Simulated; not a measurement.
# Ta2S6Ag2, r2SCAN: a self-consistent calculation at fixed positions

Program: an electronic-structure code (development build), plane waves with its own PAW datasets. The cell is strained, with displaced atoms. It was generated, and needn't be a real material.

## Input

Lengths are in Å, energies in eV and positions fractional. Keys for the starting density, mixing and convergence are left out.

```yaml
crystal:
  lattice:
    - [3.53417, -0.003904, 0.02518]
    - [1.775217, -7.192559, -0.061505]
    - [-0.057801, -0.081664, -7.615758]
  atoms:
    - { symbol: Ta, position: [0.266952, 0.467688, 0.769535] }
    - { symbol: Ta, position: [0.768527, 0.502264, 0.249581] }
    - { symbol: S, position: [0.884153, 0.214434, 0.735144] }
    - { symbol: S, position: [0.105037, 0.791966, 0.256184] }
    - { symbol: Ag, position: [0.003156, 0.004751, 0.486315] }
    - { symbol: Ag, position: [0.997652, 0.9986, 0.010786] }
    - { symbol: S, position: [0.654691, 0.670592, 0.582923] }
    - { symbol: S, position: [0.313495, 0.358349, 0.079334] }
    - { symbol: S, position: [0.349298, 0.350447, 0.426636] }
    - { symbol: S, position: [0.686837, 0.656987, 0.908929] }
kpoints:
  mp_grid: { grid: [5, 3, 3], shift: [0.0, 0.0, 0.0] }
magnetization:
  spin_polarized: false
scf:
  occupations: { method: fermi_dirac }
  lower_state_search: "off"
hamiltonian:
  pseudopotentials: { kind: paw }
  xc: r2scan
basis:
  ecutwfc: 500
```

## Result

- Free energy: -40537.7899 eV per cell, -4053.7790 eV per atom (its zero depends on the PAW datasets)
- Energy extrapolated to zero smearing: -40537.7760 eV per cell
- Valence electrons: 100
- k-points at the start of the run: 23
- Spin: not polarised

Electrons near each atom are the smooth valence density's integral over a sphere (radii in Å: Ta 1.40, S 1.32, Ag 1.40). The spheres may overlap, only waves up to 11 Å⁻¹ are summed, and the values aren't ionic charges.

| Atom | Electrons |
|---|---|
| Ta 1 | 11.12 |
| Ta 2 | 11.13 |
| S 3 | 5.47 |
| S 4 | 5.46 |
| Ag 5 | 18.05 |
| Ag 6 | 18.00 |
| S 7 | 5.30 |
| S 8 | 5.62 |
| S 9 | 5.49 |
| S 10 | 5.47 |

Long-wave Fourier components of the smooth valence density, as its integral over the cell times exp(-iG·r), in electrons:

| h k l | d, Å | Re | Im |
|---|---|---|---|
| 0 0 1 | 7.614 | 0.52 | -2.22 |
| 0 1 0 | 7.189 | 3.63 | -1.82 |
| 0 1 1 | 5.283 | 1.98 | -1.78 |
| 0 1 -1 | 5.173 | -5.25 | 2.84 |
| 0 0 2 | 3.807 | 13.1 | 2.08 |
| 0 2 0 | 3.595 | 32.3 | 3.10 |
| 1 1 0 | 3.434 | 25.2 | 0.14 |
| 1 0 0 | 3.430 | 26.4 | 0.10 |
| 0 1 2 | 3.394 | 35.8 | -0.72 |
| 0 1 -2 | 3.336 | 36.1 | 2.02 |
| 0 2 1 | 3.277 | 7.10 | -2.20 |
| 0 2 -1 | 3.224 | -3.17 | 4.76 |
| 1 0 -1 | 3.150 | -4.38 | 3.20 |
| 1 1 -1 | 3.141 | 4.30 | 3.98 |

This state isn't known to be the ground state.
